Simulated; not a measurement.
# Tl3Er3Pd3, revPBE: a self-consistent calculation at fixed positions

Program: an electronic-structure code (development build), plane waves with its own PAW datasets. The cell is disordered. It was generated, and needn't be a real material.

## Input

Lengths are in Å, energies in eV and positions fractional. Keys for the starting density, mixing and convergence are left out.

```yaml
crystal:
  lattice:
    - [5.747198, 0.051457, 0.454426]
    - [-1.091549, 6.557514, -0.358744]
    - [1.259382, 1.833021, 5.783354]
  atoms:
    - { symbol: Tl, position: [0.337406, 0.013667, 0.542823] }
    - { symbol: Tl, position: [0.147548, 0.261664, 0.805722] }
    - { symbol: Tl, position: [0.119372, 0.845782, 0.146668] }
    - { symbol: Er, position: [0.630992, 0.543206, 0.476618] }
    - { symbol: Er, position: [0.65936, 0.972532, 0.089268] }
    - { symbol: Er, position: [0.856924, 0.101285, 0.517339] }
    - { symbol: Pd, position: [0.750506, 0.578079, 0.968052] }
    - { symbol: Pd, position: [0.339098, 0.27728, 0.147124] }
    - { symbol: Pd, position: [0.108487, 0.627774, 0.569116] }
kpoints:
  mp_grid: { grid: [4, 3, 3], shift: [0.0, 0.0, 0.0] }
magnetization:
  spin_polarized: false
scf:
  occupations: { method: fermi_dirac }
  lower_state_search: "off"
hamiltonian:
  pseudopotentials: { kind: paw }
  xc: revpbe
basis:
  ecutwfc: 420
```

## Result

- Free energy: -91582.3020 eV per cell, -10175.8113 eV per atom (its zero depends on the PAW datasets)
- Energy extrapolated to zero smearing: -91581.4541 eV per cell
- Valence electrons: 159
- k-points at the start of the run: 19
- Spin: not polarised

Electrons near each atom are the smooth valence density's integral over a sphere (radii in Å: Tl 1.40, Er 1.40, Pd 1.40). The spheres may overlap, only waves up to 11 Å⁻¹ are summed, and the values aren't ionic charges.

| Atom | Electrons |
|---|---|
| Tl 1 | 11.59 |
| Tl 2 | 11.57 |
| Tl 3 | 11.44 |
| Er 4 | 20.01 |
| Er 5 | 20.13 |
| Er 6 | 20.10 |
| Pd 7 | 17.18 |
| Pd 8 | 17.31 |
| Pd 9 | 17.37 |

Long-wave Fourier components of the smooth valence density, as its integral over the cell times exp(-iG·r), in electrons:

| h k l | d, Å | Re | Im |
|---|---|---|---|
| 0 1 0 | 6.336 | 4.29 | -2.49 |
| 0 0 1 | 5.736 | -11.1 | -9.41 |
| 1 0 0 | 5.387 | 1.10 | 12.5 |
| 0 1 1 | 4.959 | 8.30 | -14.0 |
| 1 0 1 | 4.770 | -7.64 | 20.7 |
| 1 -1 0 | 4.671 | 16.6 | -7.41 |
| 1 1 1 | 3.842 | -21.2 | 6.39 |
| 0 1 -1 | 3.782 | 5.19 | 10.8 |
| 1 -1 1 | 3.781 | 5.35 | -11.2 |
| 1 1 0 | 3.704 | -9.22 | 2.87 |
| 1 -1 -1 | 3.482 | 16.0 | 2.77 |
| 1 0 -1 | 3.415 | -13.3 | -13.5 |
| 0 2 0 | 3.168 | 23.7 | -28.8 |
| 0 2 1 | 3.150 | 2.15 | 33.9 |

This state isn't known to be the ground state.
